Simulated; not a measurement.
# S2F2Tb2, a composed functional: a self-consistent calculation at fixed positions

Program: an electronic-structure code (development build), plane waves with its own PAW datasets. The cell matches entry 1532169 of the Crystallography Open Database, at 1.032 times its volume per atom.

## Input

Lengths are in Å, energies in eV and positions fractional. Keys for the starting density, mixing and convergence are left out.

```yaml
crystal:
  lattice:
    - [3.85034539, 0.0, 0.0]
    - [0.0, 3.85034539, 0.0]
    - [0.0, 0.0, 6.91065351]
  atoms:
    - { symbol: S, position: [0.25, 0.25, 0.6461] }
    - { symbol: S, position: [0.75, 0.75, 0.3539] }
    - { symbol: F, position: [0.75, 0.25, 0.0] }
    - { symbol: F, position: [0.25, 0.75, 0.0] }
    - { symbol: Tb, position: [0.25, 0.25, 0.22887], spin: 6.0 }
    - { symbol: Tb, position: [0.75, 0.75, 0.77113], spin: 6.0 }
kpoints:
  mp_grid: { grid: [5, 5, 3], shift: [0, 0, 0] }
magnetization:
  spin_polarized: true
scf:
  occupations: { method: cold, width: 0.2178 }
hamiltonian:
  pseudopotentials: { kind: paw }
  xc: { preset: r2scan0, exx: 0.1 }
basis:
  ecutwfc: 500
```

## Result

- Free energy: -23356.5163 eV per cell, -3892.7527 eV per atom (its zero depends on the PAW datasets)
- Energy extrapolated to zero smearing: -23356.5163 eV per cell
- Valence electrons: 64
- k-points at the start of the run: 12
- Spin: collinear
- Total spin moment of the cell: about 12.0 μB

Electrons near each atom are the smooth valence density's integral over a sphere (radii in Å: S 1.32, F 0.96, Tb 1.40). The spheres may overlap, only waves up to 11 Å⁻¹ are summed, and the values aren't ionic charges. The spin moments are the program's own, from other spheres that don't overlap.

| Atom | Electrons | Spin moment, μB |
|---|---|---|
| S 1 | 5.46 | -0.03 |
| S 2 | 5.46 | -0.03 |
| F 3 | 6.76 | -0.01 |
| F 4 | 6.76 | -0.01 |
| Tb 5 | 16.53 | 5.96 |
| Tb 6 | 16.53 | 5.96 |

Long-wave Fourier components of the smooth valence density, as its integral over the cell times exp(-iG·r), in electrons:

| h k l | d, Å | Re | Im |
|---|---|---|---|
| 0 0 1 | 6.911 | 11.4 | 0.00 |
| 0 0 2 | 3.455 | -14.5 | 0.00 |
| 0 1 1 | 3.364 | -19.4 | 0.00 |
| 0 1 -1 | 3.364 | 19.4 | 0.00 |
| 1 0 1 | 3.364 | -19.4 | 0.00 |
| 1 0 -1 | 3.364 | 19.4 | 0.00 |
| 1 1 0 | 2.723 | -15.2 | 0.00 |
| 1 -1 0 | 2.723 | 15.2 | 0.00 |
| 0 1 2 | 2.572 | -9.02 | 0.00 |
| 0 1 -2 | 2.572 | 9.02 | 0.00 |
| 1 0 2 | 2.572 | -9.02 | 0.00 |
| 1 0 -2 | 2.572 | 9.02 | 0.00 |
| 1 1 1 | 2.533 | 9.59 | 0.00 |
| 1 1 -1 | 2.533 | 9.59 | 0.00 |

This state isn't known to be the ground state. A hybrid can settle in a wrong state on a partly filled d or f shell, so these values are doubtful.
